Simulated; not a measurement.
# Sc2Si2O7, PBE: a self-consistent calculation at fixed positions

Program: an electronic-structure code (development build), plane waves with its own PAW datasets. The cell matches entry 1011147 of the Crystallography Open Database, at 0.975 times its volume per atom.

## Input

Lengths are in Å, energies in eV and positions fractional. Keys for the starting density, mixing and convergence are left out.

```yaml
crystal:
  lattice:
    - [3.252084, 4.253488, 0.0]
    - [3.252084, -4.253488, 0.0]
    - [1.067576, 0.0, -4.576793]
  atoms:
    - { symbol: Sc, position: [0.3, 0.7, 0.5] }
    - { symbol: Sc, position: [0.7, 0.3, 0.5] }
    - { symbol: Si, position: [0.222, 0.222, 0.064] }
    - { symbol: Si, position: [0.778, 0.778, 0.936] }
    - { symbol: O, position: [0.0, 0.0, 0.0] }
    - { symbol: O, position: [0.403, 0.403, 0.767] }
    - { symbol: O, position: [0.597, 0.597, 0.233] }
    - { symbol: O, position: [0.4, 0.1, 0.269] }
    - { symbol: O, position: [0.9, 0.6, 0.731] }
    - { symbol: O, position: [0.6, 0.9, 0.731] }
    - { symbol: O, position: [0.1, 0.4, 0.269] }
kpoints:
  mp_grid: { grid: [4, 4, 4], shift: [0.5, 0.5, 0.0] }
magnetization:
  spin_polarized: false
scf:
  occupations: { method: fermi_dirac, width: 0.0156 }
  lower_state_search: "off"
hamiltonian:
  pseudopotentials: { kind: paw }
  xc: pbe
basis:
  ecutwfc: 420
```

## Result

- Free energy: -9531.6173 eV per cell, -866.5107 eV per atom (its zero depends on the PAW datasets)
- Energy extrapolated to zero smearing: -9531.6173 eV per cell
- Valence electrons: 72
- k-points at the start of the run: 22
- Spin: not polarised

Electrons near each atom are the smooth valence density's integral over a sphere (radii in Å: Sc 1.40, Si 1.40, O 0.95). The spheres may overlap, only waves up to 11 Å⁻¹ are summed, and the values aren't ionic charges.

| Atom | Electrons |
|---|---|
| Sc 1 | 9.77 |
| Sc 2 | 9.77 |
| Si 3 | 7.71 |
| Si 4 | 7.71 |
| O 5 | 6.11 |
| O 6 | 5.90 |
| O 7 | 5.90 |
| O 8 | 5.85 |
| O 9 | 5.85 |
| O 10 | 5.85 |
| O 11 | 5.85 |

Long-wave Fourier components of the smooth valence density, as its integral over the cell times exp(-iG·r), in electrons:

| h k l | d, Å | Re | Im |
|---|---|---|---|
| 0 1 0 | 5.080 | -8.13 | 0.00 |
| 1 0 0 | 5.080 | -8.13 | 0.00 |
| 0 0 1 | 4.577 | -8.62 | 0.00 |
| 1 -1 0 | 4.253 | 0.41 | 0.00 |
| 0 1 1 | 3.758 | 1.93 | 0.00 |
| 1 0 1 | 3.758 | 1.93 | 0.00 |
| 0 1 -1 | 3.129 | 14.6 | 0.00 |
| 1 0 -1 | 3.129 | 14.6 | 0.00 |
| 1 -1 1 | 3.116 | 18.6 | 0.00 |
| 1 -1 -1 | 3.116 | 18.6 | 0.00 |
| 1 1 1 | 2.935 | -15.5 | 0.00 |
| 1 -2 0 | 2.588 | 6.54 | 0.00 |
| 2 -1 0 | 2.588 | 6.54 | 0.00 |
| 0 2 0 | 2.540 | 2.09 | 0.00 |

This state isn't known to be the ground state.
